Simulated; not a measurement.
# Tm2Te2, PBE: a self-consistent calculation at fixed positions

Program: an electronic-structure code (development build), plane waves with its own PAW datasets. The cell matches entry 1540816 of the Crystallography Open Database, at 1.007 times its volume per atom.

## Input

Lengths are in Å, energies in eV and positions fractional. Keys for the starting density, mixing and convergence are left out.

```yaml
crystal:
  lattice:
    - [0.0, 6.36814508, 6.36814508]
    - [3.18407254, 0.0, 3.18407254]
    - [3.18407254, 3.18407254, 0.0]
  atoms:
    - { symbol: Tm, position: [0.25, 0.5, 0.5], spin: 2.0 }
    - { symbol: Tm, position: [0.75, 0.5, 0.5], spin: 2.0 }
    - { symbol: Te, position: [0.0, 0.0, 0.0], spin: 0.0 }
    - { symbol: Te, position: [0.5, 0.0, 0.0], spin: 0.0 }
kpoints:
  mp_grid: { grid: [3, 5, 5], shift: [0.0, 0.5, 0.5] }
magnetization:
  spin_polarized: true
scf:
  occupations: { method: fermi_dirac }
hamiltonian:
  pseudopotentials: { kind: paw }
  xc: pbe
basis:
  ecutwfc: 420
```

## Result

- Free energy: -39789.4026 eV per cell, -9947.3506 eV per atom (its zero depends on the PAW datasets)
- Energy extrapolated to zero smearing: -39789.1829 eV per cell
- Valence electrons: 78
- k-points at the start of the run: 24
- Spin: collinear
- Total spin moment of the cell: about 2.3 μB

Electrons near each atom are the smooth valence density's integral over a sphere (radii in Å: Tm 1.40, Te 1.40). The spheres may overlap, only waves up to 11 Å⁻¹ are summed, and the values aren't ionic charges. The spin moments are the program's own, from other spheres that don't overlap.

| Atom | Electrons | Spin moment, μB |
|---|---|---|
| Tm 1 | 20.82 | 1.15 |
| Tm 2 | 20.82 | 1.15 |
| Te 3 | 14.27 | 0.00 |
| Te 4 | 14.27 | 0.00 |

Long-wave Fourier components of the smooth valence density, as its integral over the cell times exp(-iG·r), in electrons:

| h k l | d, Å | Re | Im |
|---|---|---|---|
| 0 0 1 | 3.677 | -12.8 | 0.00 |
| 0 1 0 | 3.677 | -12.8 | 0.00 |
| 2 0 0 | 3.677 | -12.8 | 0.00 |
| 2 1 1 | 3.677 | -12.8 | 0.00 |
| 0 1 1 | 3.184 | 52.4 | 0.00 |
| 2 0 1 | 3.184 | 52.4 | 0.00 |
| 2 1 0 | 3.184 | 52.4 | 0.00 |
| 0 1 -1 | 2.252 | 39.9 | 0.00 |
| 2 0 -1 | 2.252 | 39.9 | 0.00 |
| 2 1 2 | 2.252 | 39.9 | 0.00 |
| 2 2 1 | 2.252 | 39.9 | 0.00 |
| 2 -1 0 | 2.252 | 39.9 | 0.00 |
| 4 1 1 | 2.252 | 39.9 | 0.00 |
| 0 1 2 | 1.920 | -11.3 | 0.00 |

This state isn't known to be the ground state. An open f shell has many self-consistent states, and a run often ends in a higher one.
